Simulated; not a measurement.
# Ag4Na4O4, PBE: a self-consistent calculation at fixed positions

Program: an electronic-structure code (development build), plane waves with its own PAW datasets. The cell is disordered. It was generated, and needn't be a real material.

## Input

Lengths are in Å, energies in eV and positions fractional. Keys for the starting density, mixing and convergence are left out.

```yaml
crystal:
  lattice:
    - [6.001368, 2.407966, -0.235239]
    - [0.254184, 6.069659, 0.371299]
    - [-0.654721, 0.223748, 6.602459]
  atoms:
    - { symbol: Ag, position: [0.582695, 0.475873, 0.304242] }
    - { symbol: Ag, position: [0.246487, 0.338523, 0.458357] }
    - { symbol: Ag, position: [0.676871, 0.21295, 0.704836] }
    - { symbol: Ag, position: [0.161471, 0.055647, 0.168128] }
    - { symbol: Na, position: [0.861586, 0.826801, 0.322406] }
    - { symbol: Na, position: [0.302841, 0.431219, 0.935693] }
    - { symbol: Na, position: [0.15694, 0.941566, 0.672015] }
    - { symbol: Na, position: [0.805596, 0.541237, 0.948136] }
    - { symbol: O, position: [0.523012, 0.63993, 0.608046] }
    - { symbol: O, position: [0.548898, 0.981216, 0.917946] }
    - { symbol: O, position: [0.414868, 0.765807, 0.004974] }
    - { symbol: O, position: [0.718051, 0.195466, 0.065032] }
kpoints:
  mp_grid: { grid: [3, 4, 3], shift: [0.0, 0.5, 0.0] }
magnetization:
  spin_polarized: false
scf:
  occupations: { method: fermi_dirac }
  lower_state_search: "off"
hamiltonian:
  pseudopotentials: { kind: paw }
  xc: pbe
basis:
  ecutwfc: 420
```

## Result

- Free energy: -38569.0783 eV per cell, -3214.0899 eV per atom (its zero depends on the PAW datasets)
- Energy extrapolated to zero smearing: -38569.0253 eV per cell
- Valence electrons: 136
- k-points at the start of the run: 18
- Spin: not polarised

Electrons near each atom are the smooth valence density's integral over a sphere (radii in Å: Ag 1.40, Na 1.40, O 0.95). The spheres may overlap, only waves up to 11 Å⁻¹ are summed, and the values aren't ionic charges.

| Atom | Electrons |
|---|---|
| Ag 1 | 17.92 |
| Ag 2 | 17.95 |
| Ag 3 | 17.96 |
| Ag 4 | 17.88 |
| Na 5 | 8.21 |
| Na 6 | 8.28 |
| Na 7 | 8.27 |
| Na 8 | 8.32 |
| O 9 | 5.38 |
| O 10 | 5.31 |
| O 11 | 5.41 |
| O 12 | 5.41 |

Long-wave Fourier components of the smooth valence density, as the integral over the cell of the density times exp(-iG·r), in electrons:

| h k l | d, Å | Re | Im |
|---|---|---|---|
| 0 0 1 | 6.519 | 0.49 | -9.56 |
| 1 0 0 | 5.826 | -20.3 | -3.07 |
| 0 1 0 | 5.494 | -5.13 | -24.7 |
| 1 1 0 | 5.256 | 20.0 | -5.12 |
| 1 0 -1 | 4.756 | 10.5 | 13.3 |
| 0 1 1 | 4.554 | 14.4 | 13.1 |
| 1 1 -1 | 4.104 | 12.5 | -15.5 |
| 1 1 1 | 4.080 | -13.1 | -11.2 |
| 1 0 1 | 4.023 | -8.84 | -1.78 |
| 0 1 -1 | 3.919 | 6.52 | 2.56 |
| 1 -1 0 | 3.352 | 23.7 | -12.8 |
| 0 0 2 | 3.259 | -3.51 | 0.90 |
| 1 -1 -1 | 3.239 | -10.6 | 33.0 |
| 2 1 0 | 3.191 | -24.3 | 14.0 |

This state isn't known to be the ground state.
